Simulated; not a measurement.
# UNaO4, r2SCAN: a self-consistent calculation at fixed positions

Program: an electronic-structure code (development build), plane waves with its own PAW datasets. The cell matches entry 9001846 of the Crystallography Open Database, at 1.000 times its volume per atom. It carries a charge of -1 e.

## Input

Lengths are in Å, energies in eV and positions fractional. Keys for the starting density, mixing and convergence are left out.

```yaml
crystal:
  lattice:
    - [1.977, 1.14142, 5.88667]
    - [-1.977, 1.14142, 5.88667]
    - [0.0, -2.28284, 5.88667]
  atoms:
    - { symbol: U, position: [0.0, 0.0, 0.0] }
    - { symbol: Na, position: [0.5, 0.5, 0.5] }
    - { symbol: O, position: [0.1069, 0.1069, 0.1069] }
    - { symbol: O, position: [0.8931, 0.8931, 0.8931] }
    - { symbol: O, position: [0.3488, 0.3488, 0.3488] }
    - { symbol: O, position: [0.6512, 0.6512, 0.6512] }
kpoints:
  mp_grid: { grid: [5, 5, 5], shift: [0.5, 0.5, 0.5] }
magnetization:
  spin_polarized: false
scf:
  occupations: { method: fermi_dirac }
  lower_state_search: standard
hamiltonian:
  pseudopotentials: { kind: paw }
  xc: r2scan
total_charge: -1
basis:
  ecutwfc: 500
```

## Result

- Free energy: -17859.7238 eV per cell, -2976.6206 eV per atom (its zero depends on the PAW datasets)
- Energy extrapolated to zero smearing: -17859.7238 eV per cell
- Valence electrons: 48
- k-points at the start of the run: 19
- Spin: not polarised

Electrons near each atom are the smooth valence density's integral over a sphere (radii in Å: U 1.40, Na 1.40, O 0.95). The spheres may overlap, only waves up to 11 Å⁻¹ are summed, and the values aren't ionic charges.

| Atom | Electrons |
|---|---|
| U 1 | 11.79 |
| Na 2 | 8.32 |
| O 3 | 5.84 |
| O 4 | 5.84 |
| O 5 | 5.78 |
| O 6 | 5.78 |

Long-wave Fourier components of the smooth valence density, as the integral over the cell of the density times exp(-iG·r), in electrons:

| h k l | d, Å | Re | Im |
|---|---|---|---|
| 1 1 1 | 5.887 | 8.52 | 0.00 |
| 0 0 1 | 3.362 | 1.38 | 0.00 |
| 0 1 0 | 3.362 | 1.38 | 0.00 |
| 1 0 0 | 3.362 | 1.38 | 0.00 |
| 1 1 0 | 3.193 | 11.8 | 0.00 |
| 0 1 1 | 3.193 | 11.8 | 0.00 |
| 1 0 1 | 3.193 | 11.8 | 0.00 |
| 2 2 2 | 2.943 | 13.6 | 0.00 |
| 1 1 2 | 2.706 | -3.47 | 0.00 |
| 1 2 1 | 2.706 | -3.47 | 0.00 |
| 2 1 1 | 2.706 | -3.47 | 0.00 |
| 2 2 1 | 2.458 | -10.3 | 0.00 |
| 1 2 2 | 2.458 | -10.3 | 0.00 |
| 2 1 2 | 2.458 | -10.3 | 0.00 |

This state isn't known to be the ground state.
